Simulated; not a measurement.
# I2Cu2, CAM-B3LYP: a self-consistent calculation at fixed positions

Program: an electronic-structure code (development build), plane waves with its own PAW datasets. The cell is a crystal's, with a point defect. It was generated, and needn't be a real material.

## Input

Lengths are in Å, energies in eV and positions fractional. Keys for the starting density, mixing and convergence are left out.

```yaml
crystal:
  lattice:
    - [4.315658, 5.3e-05, 0.007194]
    - [-2.157783, 3.744868, 0.016401]
    - [0.011834, 0.037986, 7.084188]
  atoms:
    - { symbol: I, position: [0.336179, 0.669811, 0.0059] }
    - { symbol: Cu, position: [0.658619, 0.338469, 0.480435] }
    - { symbol: I, position: [0.330227, 0.698504, 0.368611] }
    - { symbol: Cu, position: [0.656632, 0.321237, 0.87115] }
kpoints:
  mp_grid: { grid: [3, 3, 2], shift: [0, 0, 0] }
magnetization:
  spin_polarized: false
scf:
  occupations: { method: fermi_dirac, width: 0.0152 }
hamiltonian:
  pseudopotentials: { kind: paw }
  xc: cam_b3lyp
basis:
  ecutwfc: 420
```

## Result

The hybrid ran on the mesh above. Its free energy and density were then corrected to a 5×5×3 mesh, by adding the change that a BLYP run showed between the two meshes.

- Free energy: -28336.9974 eV per cell, -7084.2493 eV per atom (its zero depends on the PAW datasets)
- Valence electrons: 72
- k-points at the start of the run: 10
- Spin: not polarised

Electrons near each atom are the smooth valence density's integral over a sphere (radii in Å: I 1.40, Cu 1.40). The spheres may overlap, only waves up to 11 Å⁻¹ are summed, and the values aren't ionic charges.

| Atom | Electrons |
|---|---|
| I 1 | 15.33 |
| Cu 2 | 18.33 |
| I 3 | 15.36 |
| Cu 4 | 18.24 |

Long-wave Fourier components of the smooth valence density, as its integral over the cell times exp(-iG·r), in electrons:

| h k l | d, Å | Re | Im |
|---|---|---|---|
| 0 0 1 | 7.084 | -0.56 | -0.88 |
| 0 1 0 | 3.745 | -24.8 | -5.95 |
| 1 -1 0 | 3.739 | -28.9 | -8.83 |
| 1 0 0 | 3.739 | -29.3 | 5.79 |
| 0 0 2 | 3.542 | 25.0 | 30.1 |
| 0 1 1 | 3.325 | 16.8 | 4.87 |
| 1 0 1 | 3.318 | -14.6 | -7.77 |
| 1 -1 -1 | 3.310 | -13.3 | 7.79 |
| 1 -1 1 | 3.304 | 14.6 | 9.44 |
| 0 1 -1 | 3.296 | -15.8 | 6.89 |
| 1 0 -1 | 3.296 | 15.2 | -5.77 |
| 0 1 2 | 2.587 | -3.31 | -13.8 |
| 1 0 2 | 2.582 | -18.0 | -9.54 |
| 1 -1 -2 | 2.575 | -18.0 | 9.58 |

This state isn't known to be the ground state.
